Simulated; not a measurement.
# Au, a composed functional: a self-consistent calculation at fixed positions

Program: an electronic-structure code (development build), plane waves with its own PAW datasets. The system is an isolated atom, molecule or cluster in a periodic box.

## Input

Lengths are in Å, energies in eV and positions fractional. Keys for the starting density, mixing and convergence are left out.

```yaml
crystal:
  lattice:
    - [9.715701, 0.0, 0.0]
    - [0.0, 10.968371, 0.0]
    - [0.0, 0.0, 8.255331]
  atoms:
    - { symbol: Au, position: [0.695013, 0.040567, 0.809216] }
kpoints:
  mp_grid: { grid: [1, 1, 1], shift: [0.0, 0.0, 0.0] }
magnetization:
  spin_polarized: false
scf:
  occupations: { method: gaussian, width: 0.0458 }
  lower_state_search: "off"
hamiltonian:
  pseudopotentials: { kind: paw }
  xc: { exchange: r2scan, correlation: pbe }
basis:
  ecutwfc: 500
```

## Result

- Free energy: -13157.7405 eV per cell, -13157.7405 eV per atom (its zero depends on the PAW datasets)
- Energy extrapolated to zero smearing: -13157.7276 eV per cell
- Valence electrons: 19
- k-points at the start of the run: 1
- Spin: not polarised

Electrons near each atom are the smooth valence density's integral over a sphere (radii in Å: Au 1.40). The spheres may overlap, only waves up to 11 Å⁻¹ are summed, and the values aren't ionic charges.

| Atom | Electrons |
|---|---|
| Au 1 | 17.60 |

Long-wave Fourier components of the smooth valence density, as its integral over the cell times exp(-iG·r), in electrons:

| h k l | d, Å | Re | Im |
|---|---|---|---|
| 0 1 0 | 10.968 | 17.7 | -4.60 |
| 1 0 0 | 9.716 | -6.12 | 17.0 |
| 0 0 1 | 8.255 | 6.44 | 16.5 |
| 1 1 0 | 7.273 | -1.57 | 17.3 |
| 1 -1 0 | 7.273 | -9.82 | 14.3 |
| 0 1 1 | 6.596 | 10.0 | 13.8 |
| 0 1 -1 | 6.596 | 1.99 | -16.9 |
| 1 0 1 | 6.291 | -16.9 | 0.45 |
| 1 0 -1 | 6.291 | 12.7 | 11.1 |
| 0 2 0 | 5.484 | 14.2 | -7.95 |
| 1 1 1 | 5.457 | -15.6 | 4.52 |
| 1 1 -1 | 5.457 | 14.6 | 7.26 |
| 1 -1 1 | 5.457 | -15.8 | -3.68 |
| 1 -1 -1 | 5.457 | 9.17 | 13.4 |

This state isn't known to be the ground state.
